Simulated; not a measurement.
# Fe2F4SrRh, PBE +U: a self-consistent calculation at fixed positions

Program: an electronic-structure code (development build), plane waves with its own PAW datasets. The cell is a stack of two films. It was generated, and needn't be a real material.

## Input

Lengths are in Å, energies in eV and positions fractional. Keys for the starting density, mixing and convergence are left out.

```yaml
crystal:
  lattice:
    - [4.153944, -0.056894, -0.029535]
    - [-0.047426, 3.416051, 0.055605]
    - [-0.060387, 0.136386, 8.524731]
  atoms:
    - { symbol: Fe, position: [0.530691, 0.663088, 0.532274] }
    - { symbol: Fe, position: [0.018343, 0.163624, 0.236785] }
    - { symbol: F, position: [0.821059, 0.675727, 0.115335] }
    - { symbol: F, position: [0.326646, 0.161397, 0.052934] }
    - { symbol: F, position: [0.220851, 0.662423, 0.354592] }
    - { symbol: F, position: [0.73193, 0.174127, 0.413044] }
    - { symbol: Sr, position: [0.860083, 0.760451, 0.895137] }
    - { symbol: Rh, position: [0.366948, 0.252037, 0.699183] }
kpoints:
  mp_grid: { grid: [4, 5, 2], shift: [0.5, 0.5, 0.0] }
magnetization:
  spin_polarized: true
scf:
  occupations: { method: gaussian, width: 0.0284 }
hamiltonian:
  pseudopotentials: { kind: paw }
  xc: pbe
  hubbard:
    projectors: all-electron-ortho-atomic
    sites: [{ species: Fe, l: d, u_eff: 5.77 }]
basis:
  ecutwfc: 420
```

## Result

- Free energy: -22137.2677 eV per cell, -2767.1585 eV per atom (its zero depends on the PAW datasets)
- Energy extrapolated to zero smearing: -22137.2677 eV per cell
- Valence electrons: 87
- k-points at the start of the run: 20
- Spin: collinear
- Total spin moment of the cell: about -0.6 μB

Electrons near each atom are the smooth valence density's integral over a sphere (radii in Å: Fe 1.40, F 0.96, Sr 1.40, Rh 1.40). The spheres may overlap, only waves up to 11 Å⁻¹ are summed, and the values aren't ionic charges. The spin moments are the program's own, from other spheres that don't overlap.

| Atom | Electrons | Spin moment, μB |
|---|---|---|
| Fe 1 | 15.75 | -3.31 |
| Fe 2 | 15.32 | 3.37 |
| F 3 | 6.84 | 0.03 |
| F 4 | 6.69 | 0.02 |
| F 5 | 6.75 | 0.00 |
| F 6 | 6.75 | 0.01 |
| Sr 7 | 8.46 | -0.01 |
| Rh 8 | 16.44 | -0.51 |

Long-wave Fourier components of the smooth valence density, as its integral over the cell times exp(-iG·r), in electrons:

| h k l | d, Å | Re | Im |
|---|---|---|---|
| 0 0 1 | 8.521 | -10.1 | -7.04 |
| 0 0 2 | 4.260 | -3.15 | -7.78 |
| 1 0 0 | 4.152 | -4.65 | -3.85 |
| 1 0 -1 | 3.753 | 13.5 | 23.5 |
| 1 0 1 | 3.713 | 22.1 | -20.3 |
| 0 1 0 | 3.414 | 0.21 | -6.52 |
| 0 1 1 | 3.204 | 6.02 | -7.87 |
| 0 1 -1 | 3.135 | 8.40 | 3.03 |
| 1 0 -2 | 2.994 | -11.6 | 1.59 |
| 1 0 2 | 2.954 | -22.0 | 20.3 |
| 0 0 3 | 2.840 | 0.24 | -1.36 |
| 0 1 2 | 2.707 | -12.6 | 21.8 |
| 1 -1 0 | 2.673 | 20.3 | 2.55 |
| 0 1 -2 | 2.623 | -0.74 | 17.8 |

This state isn't known to be the ground state.
